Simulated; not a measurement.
# Ag6S8P2, PBE: a self-consistent calculation at fixed positions

Program: an electronic-structure code (development build), plane waves with its own PAW datasets. The cell is strained, with displaced atoms. It was generated, and needn't be a real material.

## Input

Lengths are in Å, energies in eV and positions fractional. Keys for the starting density, mixing and convergence are left out.

```yaml
crystal:
  lattice:
    - [7.492791, 0.049016, 0.032179]
    - [0.043959, 6.635014, 0.03701]
    - [0.027378, 0.035111, 6.315288]
  atoms:
    - { symbol: Ag, position: [0.004732, 0.636526, 0.103481] }
    - { symbol: Ag, position: [0.496272, 0.366754, 0.638874] }
    - { symbol: S, position: [0.999361, 0.326155, 0.283376] }
    - { symbol: S, position: [0.508353, 0.669808, 0.771347] }
    - { symbol: S, position: [0.999651, 0.571382, 0.694516] }
    - { symbol: S, position: [0.510364, 0.413964, 0.215416] }
    - { symbol: S, position: [0.70583, 0.825585, 0.213132] }
    - { symbol: S, position: [0.792756, 0.163519, 0.711433] }
    - { symbol: S, position: [0.278489, 0.867646, 0.21306] }
    - { symbol: S, position: [0.213035, 0.158062, 0.680896] }
    - { symbol: Ag, position: [0.745672, 0.209639, 0.085695] }
    - { symbol: Ag, position: [0.76662, 0.762755, 0.579499] }
    - { symbol: Ag, position: [0.285461, 0.199023, 0.087835] }
    - { symbol: Ag, position: [0.208706, 0.796456, 0.566199] }
    - { symbol: P, position: [0.98901, 0.304205, 0.600268] }
    - { symbol: P, position: [0.496172, 0.713507, 0.065895] }
kpoints:
  mp_grid: { grid: [3, 3, 3], shift: [0.5, 0.5, 0.0] }
magnetization:
  spin_polarized: false
scf:
  occupations: { method: cold, width: 0.0116 }
  lower_state_search: "off"
hamiltonian:
  pseudopotentials: { kind: paw }
  xc: pbe
basis:
  ecutwfc: 420
```

## Result

- Free energy: -54270.5959 eV per cell, -3391.9122 eV per atom (its zero depends on the PAW datasets)
- Energy extrapolated to zero smearing: -54270.5959 eV per cell
- Valence electrons: 172
- k-points at the start of the run: 14
- Spin: not polarised

Electrons near each atom are the smooth valence density's integral over a sphere (radii in Å: Ag 1.40, S 1.32, P 1.39). The spheres may overlap, only waves up to 11 Å⁻¹ are summed, and the values aren't ionic charges.

| Atom | Electrons |
|---|---|
| Ag 1 | 18.07 |
| Ag 2 | 18.19 |
| S 3 | 5.72 |
| S 4 | 5.95 |
| S 5 | 5.96 |
| S 6 | 5.53 |
| S 7 | 5.62 |
| S 8 | 5.74 |
| S 9 | 5.59 |
| S 10 | 5.60 |
| Ag 11 | 18.22 |
| Ag 12 | 18.29 |
| Ag 13 | 18.20 |
| Ag 14 | 18.23 |
| P 15 | 6.36 |
| P 16 | 5.69 |

Long-wave Fourier components of the smooth valence density, as the integral over the cell of the density times exp(-iG·r), in electrons:

| h k l | d, Å | Re | Im |
|---|---|---|---|
| 1 0 0 | 7.492 | 2.25 | 0.64 |
| 0 1 0 | 6.634 | -11.6 | 0.09 |
| 0 0 1 | 6.315 | -0.32 | 0.21 |
| 1 1 0 | 5.000 | -0.62 | 15.0 |
| 1 -1 0 | 4.935 | 0.56 | -25.3 |
| 1 0 1 | 4.849 | 1.98 | -9.31 |
| 1 0 -1 | 4.808 | 5.54 | 11.5 |
| 0 1 1 | 4.599 | -6.52 | -32.0 |
| 0 1 -1 | 4.549 | 9.34 | -22.1 |
| 1 1 1 | 3.947 | -12.5 | 13.7 |
| 1 -1 -1 | 3.893 | -15.4 | -12.2 |
| 1 1 -1 | 3.893 | -9.77 | -8.74 |
| 1 -1 1 | 3.884 | -13.7 | 16.4 |
| 2 0 0 | 3.746 | -19.0 | 0.37 |

This state isn't known to be the ground state.
